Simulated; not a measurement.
# Ti2Sb2, r2SCAN: a self-consistent calculation at fixed positions

Program: an electronic-structure code (development build), plane waves with its own PAW datasets. The cell is strained, with displaced atoms. It was generated, and needn't be a real material.

## Input

Lengths are in Å, energies in eV and positions fractional. Keys for the starting density, mixing and convergence are left out.

```yaml
crystal:
  lattice:
    - [2.032749, 3.436215, -0.037392]
    - [-2.110997, 3.481392, -0.008372]
    - [-0.04444, -0.040461, 6.164608]
  atoms:
    - { symbol: Ti, position: [0.963594, 0.04734, 0.043917] }
    - { symbol: Ti, position: [0.997548, 0.930797, 0.508675] }
    - { symbol: Sb, position: [0.365158, 0.293116, 0.210102] }
    - { symbol: Sb, position: [0.720743, 0.648148, 0.732269] }
kpoints:
  mp_grid: { grid: [5, 5, 3], shift: [0.5, 0.5, 0.5] }
magnetization:
  spin_polarized: false
scf:
  occupations: { method: fermi_dirac }
  lower_state_search: "off"
hamiltonian:
  pseudopotentials: { kind: paw }
  xc: r2scan
basis:
  ecutwfc: 500
```

## Result

- Free energy: -18007.1300 eV per cell, -4501.7825 eV per atom (its zero depends on the PAW datasets)
- Energy extrapolated to zero smearing: -18007.0754 eV per cell
- Valence electrons: 54
- k-points at the start of the run: 38
- Spin: not polarised

Electrons near each atom are the smooth valence density's integral over a sphere (radii in Å: Ti 1.40, Sb 1.40). The spheres may overlap, only waves up to 11 Å⁻¹ are summed, and the values aren't ionic charges.

| Atom | Electrons |
|---|---|
| Ti 1 | 11.11 |
| Ti 2 | 10.89 |
| Sb 3 | 13.53 |
| Sb 4 | 13.38 |

Long-wave Fourier components of the smooth valence density, as its integral over the cell times exp(-iG·r), in electrons:

| h k l | d, Å | Re | Im |
|---|---|---|---|
| 0 0 1 | 6.164 | 1.40 | -1.95 |
| 0 1 0 | 3.589 | 6.61 | -0.63 |
| 1 0 0 | 3.519 | 7.63 | 4.39 |
| 1 1 0 | 3.458 | 3.14 | 4.05 |
| 0 1 1 | 3.109 | -16.5 | -13.1 |
| 0 1 -1 | 3.094 | 16.7 | -3.63 |
| 0 0 2 | 3.082 | -3.43 | -11.2 |
| 1 0 -1 | 3.082 | 13.3 | -3.77 |
| 1 1 -1 | 3.033 | -13.5 | 1.92 |
| 1 0 1 | 3.031 | -16.6 | 1.39 |
| 1 1 1 | 2.999 | 13.3 | -4.08 |
| 0 1 2 | 2.345 | 12.9 | -0.31 |
| 1 0 -2 | 2.341 | 16.0 | 0.16 |
| 0 1 -2 | 2.332 | 18.0 | 3.09 |

This state isn't known to be the ground state.
